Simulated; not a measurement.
# Ba2CdSb2F2, PBE: a self-consistent calculation at fixed positions

Program: an electronic-structure code (development build), plane waves with its own PAW datasets. The cell is a crystal's, with a point defect. It was generated, and needn't be a real material.

## Input

Lengths are in Å, energies in eV and positions fractional. Keys for the starting density, mixing and convergence are left out.

```yaml
crystal:
  lattice:
    - [4.632303, 0.011873, -0.003602]
    - [0.011873, 4.626613, 0.011842]
    - [-0.007661, 0.025187, 9.859276]
  atoms:
    - { symbol: Ba, position: [0.261737, 0.245302, 0.356209] }
    - { symbol: Ba, position: [0.753366, 0.759321, 0.640343] }
    - { symbol: Cd, position: [0.738088, 0.252585, 0.99865] }
    - { symbol: Sb, position: [0.255194, 0.239398, 0.816469] }
    - { symbol: Sb, position: [0.753709, 0.746302, 0.186522] }
    - { symbol: F, position: [0.241173, 0.747227, 0.503906] }
    - { symbol: F, position: [0.758451, 0.257644, 0.502532] }
kpoints:
  mp_grid: { grid: [4, 4, 2], shift: [0.5, 0.0, 0.5] }
magnetization:
  spin_polarized: false
scf:
  occupations: { method: fermi_dirac }
  lower_state_search: "off"
hamiltonian:
  pseudopotentials: { kind: paw }
  xc: pbe
basis:
  ecutwfc: 420
```

## Result

- Free energy: -34746.5193 eV per cell, -4963.7885 eV per atom (its zero depends on the PAW datasets)
- Energy extrapolated to zero smearing: -34746.4304 eV per cell
- Valence electrons: 84
- k-points at the start of the run: 16
- Spin: not polarised

Electrons near each atom are the smooth valence density's integral over a sphere (radii in Å: Ba 1.40, Cd 1.40, Sb 1.40, F 0.96). The spheres may overlap, only waves up to 11 Å⁻¹ are summed, and the values aren't ionic charges.

| Atom | Electrons |
|---|---|
| Ba 1 | 7.33 |
| Ba 2 | 7.34 |
| Cd 3 | 18.67 |
| Sb 4 | 13.04 |
| Sb 5 | 13.04 |
| F 6 | 6.69 |
| F 7 | 6.69 |

Long-wave Fourier components of the smooth valence density, as its integral over the cell times exp(-iG·r), in electrons:

| h k l | d, Å | Re | Im |
|---|---|---|---|
| 0 0 1 | 9.859 | 5.63 | 0.23 |
| 0 0 2 | 4.930 | 10.7 | 0.02 |
| 1 0 0 | 4.632 | -0.97 | 16.5 |
| 0 1 0 | 4.627 | 0.34 | -16.5 |
| 0 1 1 | 4.197 | 12.1 | -15.3 |
| 1 0 -1 | 4.195 | -13.8 | 15.8 |
| 1 0 1 | 4.190 | 10.2 | 15.5 |
| 0 1 -1 | 4.180 | -12.0 | -17.3 |
| 0 1 2 | 3.382 | 21.7 | -14.0 |
| 1 0 -2 | 3.378 | -22.3 | 15.1 |
| 1 0 2 | 3.373 | 21.6 | 13.5 |
| 0 1 -2 | 3.365 | -23.5 | -15.0 |
| 0 0 3 | 3.286 | -7.95 | 1.80 |
| 1 1 0 | 3.282 | -1.19 | 0.84 |

This state isn't known to be the ground state.
